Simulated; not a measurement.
# O4Cl2Be2Bi2, r2SCAN: a self-consistent calculation at fixed positions

Program: an electronic-structure code (development build), plane waves with its own PAW datasets. The cell is a known structure type with other elements put in, then strained and with its atoms displaced. It was generated, and needn't be a real material.

## Input

Lengths are in Å, energies in eV and positions fractional. Keys for the starting density, mixing and convergence are left out.

```yaml
crystal:
  lattice:
    - [7.002622, 0.092196, 0.085727]
    - [0.0503, 3.926732, 0.049903]
    - [-1.050584, 0.056855, 5.673]
  atoms:
    - { symbol: O, position: [0.842849, 0.286993, 0.482645] }
    - { symbol: O, position: [0.174912, 0.748694, 0.49381] }
    - { symbol: O, position: [0.414106, 0.248889, 0.577253] }
    - { symbol: O, position: [0.597122, 0.769982, 0.45057] }
    - { symbol: Cl, position: [0.818474, 0.714412, 0.045123] }
    - { symbol: Cl, position: [0.189826, 0.231458, 0.94599] }
    - { symbol: Be, position: [0.89872, 0.765143, 0.64629] }
    - { symbol: Be, position: [0.098335, 0.251748, 0.344142] }
    - { symbol: Bi, position: [0.581775, 0.23404, 0.290501] }
    - { symbol: Bi, position: [0.415166, 0.715917, 0.722527] }
kpoints:
  mp_grid: { grid: [3, 5, 3], shift: [0.5, 0.0, 0.0] }
magnetization:
  spin_polarized: false
scf:
  occupations: { method: fermi_dirac }
  lower_state_search: "off"
hamiltonian:
  pseudopotentials: { kind: paw }
  xc: r2scan
basis:
  ecutwfc: 500
```

## Result

- Free energy: -29450.2175 eV per cell, -2945.0217 eV per atom (its zero depends on the PAW datasets)
- Energy extrapolated to zero smearing: -29450.2175 eV per cell
- Valence electrons: 72
- k-points at the start of the run: 23
- Spin: not polarised

Electrons near each atom are the smooth valence density's integral over a sphere (radii in Å: O 0.95, Cl 1.28, Be 1.31, Bi 1.40). The spheres may overlap, only waves up to 11 Å⁻¹ are summed, and the values aren't ionic charges.

| Atom | Electrons |
|---|---|
| O 1 | 5.70 |
| O 2 | 5.71 |
| O 3 | 5.82 |
| O 4 | 5.81 |
| Cl 5 | 6.24 |
| Cl 6 | 6.25 |
| Be 7 | 1.10 |
| Be 8 | 1.14 |
| Bi 9 | 13.09 |
| Bi 10 | 13.16 |

Long-wave Fourier components of the smooth valence density, as its integral over the cell times exp(-iG·r), in electrons:

| h k l | d, Å | Re | Im |
|---|---|---|---|
| 1 0 0 | 6.899 | -19.0 | -0.31 |
| 0 0 1 | 5.684 | -16.8 | 0.56 |
| 1 0 -1 | 4.808 | -5.51 | 0.71 |
| 1 0 1 | 4.060 | 23.6 | -1.83 |
| 0 1 0 | 3.925 | -2.12 | -0.16 |
| 1 1 0 | 3.456 | 3.20 | -0.28 |
| 2 0 0 | 3.449 | 2.77 | 0.75 |
| 1 -1 0 | 3.368 | -4.18 | -0.64 |
| 0 1 1 | 3.268 | -11.2 | -1.92 |
| 2 0 -1 | 3.201 | 10.3 | 0.49 |
| 0 1 -1 | 3.193 | 11.3 | 2.39 |
| 1 -1 -1 | 3.041 | 22.8 | -4.15 |
| 1 1 -1 | 3.040 | -20.0 | -2.26 |
| 1 1 1 | 2.873 | 0.30 | 0.67 |

This state isn't known to be the ground state.
